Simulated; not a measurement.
# LaFeSi3, HSE06: a self-consistent calculation at fixed positions

Program: an electronic-structure code (development build), plane waves with its own PAW datasets. The cell is a known structure type with other elements put in, then strained and with its atoms displaced. It was generated, and needn't be a real material.

## Input

Lengths are in Å, energies in eV and positions fractional. Keys for the starting density, mixing and convergence are left out.

```yaml
crystal:
  lattice:
    - [0.004361, 4.282576, -0.048372]
    - [4.253024, 0.004361, 0.160974]
    - [1.944848, 2.198713, -5.157833]
  atoms:
    - { symbol: La, position: [0.018153, 0.97791, 0.993596], spin: 0.0 }
    - { symbol: Fe, position: [0.647727, 0.688568, 0.667614], spin: 4.0 }
    - { symbol: Si, position: [0.43113, 0.423813, 0.145679], spin: 0.0 }
    - { symbol: Si, position: [0.728506, 0.260446, 0.488854], spin: 0.0 }
    - { symbol: Si, position: [0.268562, 0.754745, 0.483863], spin: 0.0 }
kpoints:
  mp_grid: { grid: [5, 5, 4], shift: [0, 0, 0] }
magnetization:
  spin_polarized: true
scf:
  occupations: { method: fermi_dirac }
hamiltonian:
  pseudopotentials: { kind: paw }
  xc: hse06
basis:
  ecutwfc: 420
```

## Result

- Free energy: -12643.8652 eV per cell, -2528.7730 eV per atom (its zero depends on the PAW datasets)
- Energy extrapolated to zero smearing: -12643.8451 eV per cell
- Valence electrons: 39
- k-points at the start of the run: 51
- Spin: collinear
- Total spin moment of the cell: about -1.3 μB

Electrons near each atom are the smooth valence density's integral over a sphere (radii in Å: La 1.40, Fe 1.40, Si 1.40). The spheres may overlap, only waves up to 11 Å⁻¹ are summed, and the values aren't ionic charges. The spin moments are the program's own, from other spheres that don't overlap.

| Atom | Electrons | Spin moment, μB |
|---|---|---|
| La 1 | 8.18 | 0.12 |
| Fe 2 | 16.04 | -2.12 |
| Si 3 | 3.29 | 0.13 |
| Si 4 | 3.35 | 0.08 |
| Si 5 | 3.36 | 0.07 |

Long-wave Fourier components of the smooth valence density, as its integral over the cell times exp(-iG·r), in electrons:

| h k l | d, Å | Re | Im |
|---|---|---|---|
| 0 0 1 | 5.202 | -3.11 | 10.1 |
| 0 1 0 | 4.035 | -0.86 | 12.2 |
| 1 0 1 | 3.991 | -0.65 | -11.6 |
| 1 0 0 | 3.929 | -4.29 | 9.01 |
| 0 1 1 | 3.833 | -4.04 | -8.40 |
| 1 1 1 | 3.019 | 14.4 | -0.13 |
| 1 -1 0 | 3.010 | 13.9 | 1.77 |
| 0 1 -1 | 2.787 | 14.2 | -2.00 |
| 1 0 2 | 2.725 | 13.7 | 1.86 |
| 1 -1 1 | 2.685 | -2.58 | 6.53 |
| 1 0 -1 | 2.667 | 13.7 | 0.11 |
| 1 1 0 | 2.654 | -0.61 | -8.51 |
| 0 0 2 | 2.601 | -1.31 | -9.27 |
| 0 1 2 | 2.595 | 13.0 | -0.28 |

This state isn't known to be the ground state.
